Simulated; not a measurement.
# Cs4P6, r2SCAN: a self-consistent calculation at fixed positions

Program: an electronic-structure code (development build), plane waves with its own PAW datasets. The cell is a known structure type with other elements put in, then strained and with its atoms displaced. It was generated, and needn't be a real material.

## Input

Lengths are in Å, energies in eV and positions fractional. Keys for the starting density, mixing and convergence are left out.

```yaml
crystal:
  lattice:
    - [-4.921659, -0.098481, 4.727613]
    - [4.736722, 0.124962, 4.529724]
    - [0.077055, 7.545534, 4.650166]
  atoms:
    - { symbol: Cs, position: [0.691844, 0.286311, 0.97143] }
    - { symbol: Cs, position: [0.281278, 0.731725, 0.975445] }
    - { symbol: Cs, position: [0.765576, 0.285783, 0.484926] }
    - { symbol: Cs, position: [0.262432, 0.705287, 0.532365] }
    - { symbol: P, position: [0.079724, 0.135354, 0.171093] }
    - { symbol: P, position: [0.301797, 0.27458, 0.844406] }
    - { symbol: P, position: [0.839272, 0.8784, 0.86287] }
    - { symbol: P, position: [0.699527, 0.734892, 0.131769] }
    - { symbol: P, position: [0.85495, 0.850788, 0.288064] }
    - { symbol: P, position: [0.141371, 0.126746, 0.709565] }
kpoints:
  mp_grid: { grid: [3, 3, 3], shift: [0.5, 0.5, 0.5] }
magnetization:
  spin_polarized: false
scf:
  occupations: { method: methfessel_paxton, width: 0.0174 }
  lower_state_search: "off"
hamiltonian:
  pseudopotentials: { kind: paw }
  xc: r2scan
basis:
  ecutwfc: 500
```

## Result

- Free energy: -27303.0559 eV per cell, -2730.3056 eV per atom (its zero depends on the PAW datasets)
- Energy extrapolated to zero smearing: -27303.0559 eV per cell
- Valence electrons: 66
- k-points at the start of the run: 14
- Spin: not polarised

Electrons near each atom are the smooth valence density's integral over a sphere (radii in Å: Cs 1.40, P 1.39). The spheres may overlap, only waves up to 11 Å⁻¹ are summed, and the values aren't ionic charges.

| Atom | Electrons |
|---|---|
| Cs 1 | 6.72 |
| Cs 2 | 6.73 |
| Cs 3 | 6.70 |
| Cs 4 | 6.71 |
| P 5 | 4.62 |
| P 6 | 4.43 |
| P 7 | 4.85 |
| P 8 | 4.74 |
| P 9 | 4.73 |
| P 10 | 4.58 |

Long-wave Fourier components of the smooth valence density, as its integral over the cell times exp(-iG·r), in electrons:

| h k l | d, Å | Re | Im |
|---|---|---|---|
| 0 0 1 | 7.526 | 8.16 | 3.10 |
| 1 0 0 | 6.274 | 4.57 | 1.15 |
| 1 0 1 | 6.147 | 6.11 | -1.00 |
| 0 1 1 | 6.083 | 7.85 | 0.57 |
| 0 1 0 | 5.924 | 4.02 | 0.13 |
| 1 -1 0 | 4.822 | -0.93 | 1.60 |
| 1 1 1 | 4.626 | -5.07 | 3.08 |
| 1 -1 -1 | 4.148 | 4.58 | 0.79 |
| 1 0 -1 | 4.094 | -9.67 | 2.76 |
| 0 1 2 | 4.053 | -5.81 | 1.22 |
| 1 0 2 | 3.990 | -9.92 | -0.16 |
| 1 -1 1 | 3.978 | 6.73 | -2.86 |
| 1 1 2 | 3.954 | 9.32 | 1.30 |
| 1 1 0 | 3.928 | 11.6 | -0.26 |

This state isn't known to be the ground state.
